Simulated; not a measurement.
# RuSe4SnCu2, a composed functional: a self-consistent calculation at fixed positions

Program: an electronic-structure code (development build), plane waves with its own PAW datasets. The cell is a known structure type with other elements put in, at an estimated volume. It was generated, and needn't be a real material.

## Input

Lengths are in Å, energies in eV and positions fractional. Keys for the starting density, mixing and convergence are left out.

```yaml
crystal:
  lattice:
    - [0.0, 5.701043, 0.0]
    - [5.701043, 0.0, 0.0]
    - [2.850522, 2.850522, -5.690683]
  atoms:
    - { symbol: Ru, position: [0.0, 0.0, 0.0] }
    - { symbol: Se, position: [0.3702, 0.3702, 0.7384] }
    - { symbol: Se, position: [0.6298, 0.1086, 0.2616] }
    - { symbol: Se, position: [0.8914, 0.8914, 0.7384] }
    - { symbol: Se, position: [0.1086, 0.6298, 0.2616] }
    - { symbol: Sn, position: [0.5, 0.5, 0.0] }
    - { symbol: Cu, position: [0.75, 0.25, 0.5] }
    - { symbol: Cu, position: [0.25, 0.75, 0.5] }
kpoints:
  mp_grid: { grid: [2, 2, 2], shift: [0, 0, 0] }
magnetization:
  spin_polarized: false
scf:
  occupations: { method: fermi_dirac }
hamiltonian:
  pseudopotentials: { kind: paw }
  xc:
    exchange: pbe
    correlation: pbe
    exx: { coeff: 0.158, omega: 0.139 }
basis:
  ecutwfc: 420
```

## Result

The hybrid ran on the mesh above. Its free energy and density were then corrected to a 4×4×3 mesh, by adding the change that a PBE run showed between the two meshes.

- Free energy: -47036.3456 eV per cell, -5879.5432 eV per atom (its zero depends on the PAW datasets)
- Valence electrons: 132
- k-points at the start of the run: 4
- Spin: not polarised

Electrons near each atom are the smooth valence density's integral over a sphere (radii in Å: Ru 1.40, Se 1.40, Sn 1.40, Cu 1.40). The spheres may overlap, only waves up to 11 Å⁻¹ are summed, and the values aren't ionic charges.

| Atom | Electrons |
|---|---|
| Ru 1 | 15.14 |
| Se 2 | 15.17 |
| Se 3 | 15.17 |
| Se 4 | 15.17 |
| Se 5 | 15.17 |
| Sn 6 | 12.31 |
| Cu 7 | 18.60 |
| Cu 8 | 18.60 |

Long-wave Fourier components of the smooth valence density, as its integral over the cell times exp(-iG·r), in electrons:

| h k l | d, Å | Re | Im |
|---|---|---|---|
| 0 0 1 | 5.691 | -13.8 | 0.00 |
| 0 1 0 | 5.097 | 4.60 | 0.00 |
| 0 1 1 | 5.097 | 4.60 | 0.00 |
| 1 0 0 | 5.097 | 4.60 | 0.00 |
| 1 0 1 | 5.097 | 4.60 | 0.00 |
| 1 1 1 | 4.031 | -10.5 | 0.00 |
| 1 -1 0 | 4.031 | -10.5 | 0.00 |
| 1 1 0 | 3.289 | 49.4 | 45.6 |
| 1 1 2 | 3.289 | 49.4 | -45.6 |
| 1 -1 1 | 3.289 | 49.4 | 45.6 |
| 1 -1 -1 | 3.289 | 49.4 | -45.6 |
| 0 1 2 | 3.158 | -0.65 | 0.00 |
| 0 1 -1 | 3.158 | -0.66 | 0.00 |
| 1 0 2 | 3.158 | -0.65 | 0.00 |

This state isn't known to be the ground state.
